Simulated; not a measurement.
# Pt2Sb2As2, a composed functional: a self-consistent calculation at fixed positions

Program: an electronic-structure code (development build), plane waves with its own PAW datasets. The cell is a known structure type with other elements put in, at an estimated volume. It was generated, and needn't be a real material.

## Input

Lengths are in Å, energies in eV and positions fractional. Keys for the starting density, mixing and convergence are left out.

```yaml
crystal:
  lattice:
    - [3.995572, 0.0, 0.0]
    - [0.0, 3.995572, 0.0]
    - [0.0, 0.0, 8.144153]
  atoms:
    - { symbol: Pt, position: [0.0, 0.5, 0.295] }
    - { symbol: Pt, position: [0.5, 0.0, 0.705] }
    - { symbol: Sb, position: [0.0, 0.0, 0.0] }
    - { symbol: Sb, position: [0.5, 0.5, 0.0] }
    - { symbol: As, position: [0.0, 0.5, 0.641] }
    - { symbol: As, position: [0.5, 0.0, 0.359] }
kpoints:
  mp_grid: { grid: [5, 5, 3], shift: [0.0, 0.0, 0.5] }
magnetization:
  spin_polarized: false
scf:
  occupations: { method: fermi_dirac, width: 0.0762 }
  lower_state_search: "off"
hamiltonian:
  pseudopotentials: { kind: paw }
  xc: { exchange: { slater: 0.75, pbe: 0.25 }, correlation: pbe }
basis:
  ecutwfc: 420
```

## Result

- Free energy: -46682.7602 eV per cell, -7780.4600 eV per atom (its zero depends on the PAW datasets)
- Energy extrapolated to zero smearing: -46682.7388 eV per cell
- Valence electrons: 96
- k-points at the start of the run: 12
- Spin: not polarised

Electrons near each atom are the smooth valence density's integral over a sphere (radii in Å: Pt 1.40, Sb 1.40, As 1.40). The spheres may overlap, only waves up to 11 Å⁻¹ are summed, and the values aren't ionic charges.

| Atom | Electrons |
|---|---|
| Pt 1 | 16.74 |
| Pt 2 | 16.74 |
| Sb 3 | 13.13 |
| Sb 4 | 13.13 |
| As 5 | 13.63 |
| As 6 | 13.63 |

Long-wave Fourier components of the smooth valence density, as its integral over the cell times exp(-iG·r), in electrons:

| h k l | d, Å | Re | Im |
|---|---|---|---|
| 0 0 1 | 8.144 | 0.28 | 0.00 |
| 0 0 2 | 4.072 | -5.77 | 0.00 |
| 0 1 1 | 3.587 | 0.00 | 6.92 |
| 0 1 -1 | 3.587 | 0.00 | -6.92 |
| 1 0 1 | 3.587 | 0.00 | -6.92 |
| 1 0 -1 | 3.587 | 0.00 | 6.92 |
| 0 1 2 | 2.852 | 0.00 | 7.80 |
| 0 1 -2 | 2.852 | 0.00 | -7.80 |
| 1 0 2 | 2.852 | 0.00 | -7.80 |
| 1 0 -2 | 2.852 | 0.00 | 7.80 |
| 1 1 0 | 2.825 | -22.6 | 0.00 |
| 1 -1 0 | 2.825 | -22.6 | 0.00 |
| 0 0 3 | 2.715 | 47.3 | 0.00 |
| 1 1 1 | 2.669 | 32.8 | 0.00 |

This state isn't known to be the ground state.
